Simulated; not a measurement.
# Cs2Li6Re, a composed functional: a self-consistent calculation at fixed positions

Program: an electronic-structure code (development build), plane waves with its own PAW datasets. The cell is a known structure type with other elements put in, at an estimated volume. It was generated, and needn't be a real material.

## Input

Lengths are in Å, energies in eV and positions fractional. Keys for the starting density, mixing and convergence are left out.

```yaml
crystal:
  lattice:
    - [0.0, 4.549662, 4.549662]
    - [4.549662, 0.0, 4.549662]
    - [4.549662, 4.549662, 0.0]
  atoms:
    - { symbol: Cs, position: [0.25, 0.25, 0.25] }
    - { symbol: Cs, position: [0.75, 0.75, 0.75] }
    - { symbol: Li, position: [0.7698, 0.2302, 0.2302] }
    - { symbol: Li, position: [0.2302, 0.7698, 0.2302] }
    - { symbol: Li, position: [0.2302, 0.7698, 0.7698] }
    - { symbol: Li, position: [0.7698, 0.2302, 0.7698] }
    - { symbol: Li, position: [0.2302, 0.2302, 0.7698] }
    - { symbol: Li, position: [0.7698, 0.7698, 0.2302] }
    - { symbol: Re, position: [0.0, 0.0, 0.0] }
kpoints:
  mp_grid: { grid: [4, 4, 4], shift: [0.0, 0.0, 0.0] }
magnetization:
  spin_polarized: false
scf:
  occupations: { method: gaussian, width: 0.1787 }
  lower_state_search: "off"
hamiltonian:
  pseudopotentials: { kind: paw }
  xc:
    exchange: { pbe: { weight: 1.0, kappa: 0.892, mu: 0.2053 } }
    correlation: { pbe: { weight: 1.0, beta: 0.0781 } }
basis:
  ecutwfc: 420
```

## Result

- Free energy: -23365.9146 eV per cell, -2596.2127 eV per atom (its zero depends on the PAW datasets)
- Energy extrapolated to zero smearing: -23365.8642 eV per cell
- Valence electrons: 51
- k-points at the start of the run: 8
- Spin: not polarised

Electrons near each atom are the smooth valence density's integral over a sphere (radii in Å: Cs 1.40, Li 1.40, Re 1.40). The spheres may overlap, only waves up to 11 Å⁻¹ are summed, and the values aren't ionic charges.

| Atom | Electrons |
|---|---|
| Cs 1 | 6.73 |
| Cs 2 | 6.73 |
| Li 3 | 3.30 |
| Li 4 | 3.30 |
| Li 5 | 3.30 |
| Li 6 | 3.30 |
| Li 7 | 3.30 |
| Li 8 | 3.30 |
| Re 9 | 14.16 |

Long-wave Fourier components of the smooth valence density, as its integral over the cell times exp(-iG·r), in electrons:

| h k l | d, Å | Re | Im |
|---|---|---|---|
| 0 0 1 | 5.253 | 14.3 | 0.00 |
| 0 1 0 | 5.253 | 14.3 | 0.00 |
| 1 0 0 | 5.253 | 14.3 | 0.00 |
| 1 1 1 | 5.253 | 14.3 | 0.00 |
| 0 1 1 | 4.550 | 5.90 | 0.00 |
| 1 0 1 | 4.550 | 5.90 | 0.00 |
| 1 1 0 | 4.550 | 5.90 | 0.00 |
| 0 1 -1 | 3.217 | 12.3 | 0.00 |
| 1 0 -1 | 3.217 | 12.3 | 0.00 |
| 1 1 2 | 3.217 | 12.3 | 0.00 |
| 1 2 1 | 3.217 | 12.3 | 0.00 |
| 1 -1 0 | 3.217 | 12.3 | 0.00 |
| 2 1 1 | 3.217 | 12.3 | 0.00 |
| 0 1 2 | 2.744 | 6.94 | 0.00 |

This state isn't known to be the ground state.
